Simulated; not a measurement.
# V4O6, r2SCAN: a self-consistent calculation at fixed positions

Program: an electronic-structure code (development build), plane waves with its own PAW datasets. The cell is strained, with displaced atoms. It was generated, and needn't be a real material.

## Input

Lengths are in Å, energies in eV and positions fractional. Keys for the starting density, mixing and convergence are left out.

```yaml
crystal:
  lattice:
    - [5.41745899, -0.05687186, 0.01694616]
    - [3.15215194, 4.38953155, 0.10109433]
    - [3.19371834, 1.69284938, 4.16622011]
  atoms:
    - { symbol: V, position: [0.09993047, 0.10944559, 0.08472375] }
    - { symbol: V, position: [0.41836156, 0.41581088, 0.38135048] }
    - { symbol: V, position: [0.9012968, 0.91699518, 0.89052158] }
    - { symbol: V, position: [0.61249536, 0.60144534, 0.60081998] }
    - { symbol: O, position: [0.69763095, 0.79841165, 0.24776662] }
    - { symbol: O, position: [0.2414568, 0.70092136, 0.80816569] }
    - { symbol: O, position: [0.80447012, 0.25891922, 0.6940257] }
    - { symbol: O, position: [0.28241344, 0.21675432, 0.74675291] }
    - { symbol: O, position: [0.74407076, 0.30687701, 0.19003925] }
    - { symbol: O, position: [0.16798974, 0.76941294, 0.30565905] }
kpoints:
  mp_grid: { grid: [4, 5, 5], shift: [0.5, 0.5, 0.0] }
magnetization:
  spin_polarized: false
scf:
  occupations: { method: methfessel_paxton, width: 0.0126 }
  lower_state_search: "off"
hamiltonian:
  pseudopotentials: { kind: paw }
  xc: r2scan
basis:
  ecutwfc: 500
```

## Result

- Free energy: -15054.6318 eV per cell, -1505.4632 eV per atom (its zero depends on the PAW datasets)
- Energy extrapolated to zero smearing: -15054.6318 eV per cell
- Valence electrons: 88
- k-points at the start of the run: 50
- Spin: not polarised

Electrons near each atom are the smooth valence density's integral over a sphere (radii in Å: V 1.40, O 0.95). The spheres may overlap, only waves up to 11 Å⁻¹ are summed, and the values aren't ionic charges.

| Atom | Electrons |
|---|---|
| V 1 | 18.02 |
| V 2 | 17.34 |
| V 3 | 17.80 |
| V 4 | 17.37 |
| O 5 | 6.49 |
| O 6 | 6.40 |
| O 7 | 6.85 |
| O 8 | 6.59 |
| O 9 | 6.68 |
| O 10 | 6.54 |

Long-wave Fourier components of the smooth valence density, as the integral over the cell of the density times exp(-iG·r), in electrons:

| h k l | d, Å | Re | Im |
|---|---|---|---|
| 1 1 1 | 4.629 | 1.57 | -0.55 |
| 1 0 0 | 4.144 | 1.57 | 1.69 |
| 0 0 1 | 4.120 | 1.09 | 0.42 |
| 0 1 0 | 4.049 | -0.67 | -0.48 |
| 0 1 1 | 3.736 | 21.3 | -0.94 |
| 1 0 1 | 3.640 | 20.4 | 0.63 |
| 1 1 0 | 3.587 | 21.7 | -1.54 |
| 1 1 2 | 2.737 | -32.5 | -0.14 |
| 2 1 1 | 2.690 | -31.1 | 1.66 |
| 1 2 1 | 2.674 | -31.2 | 2.18 |
| 1 0 -1 | 2.509 | 19.9 | -3.56 |
| 1 -1 0 | 2.494 | 21.7 | -0.46 |
| 0 1 -1 | 2.438 | 19.6 | -2.89 |
| 1 2 2 | 2.368 | -1.17 | -0.84 |

This state isn't known to be the ground state.
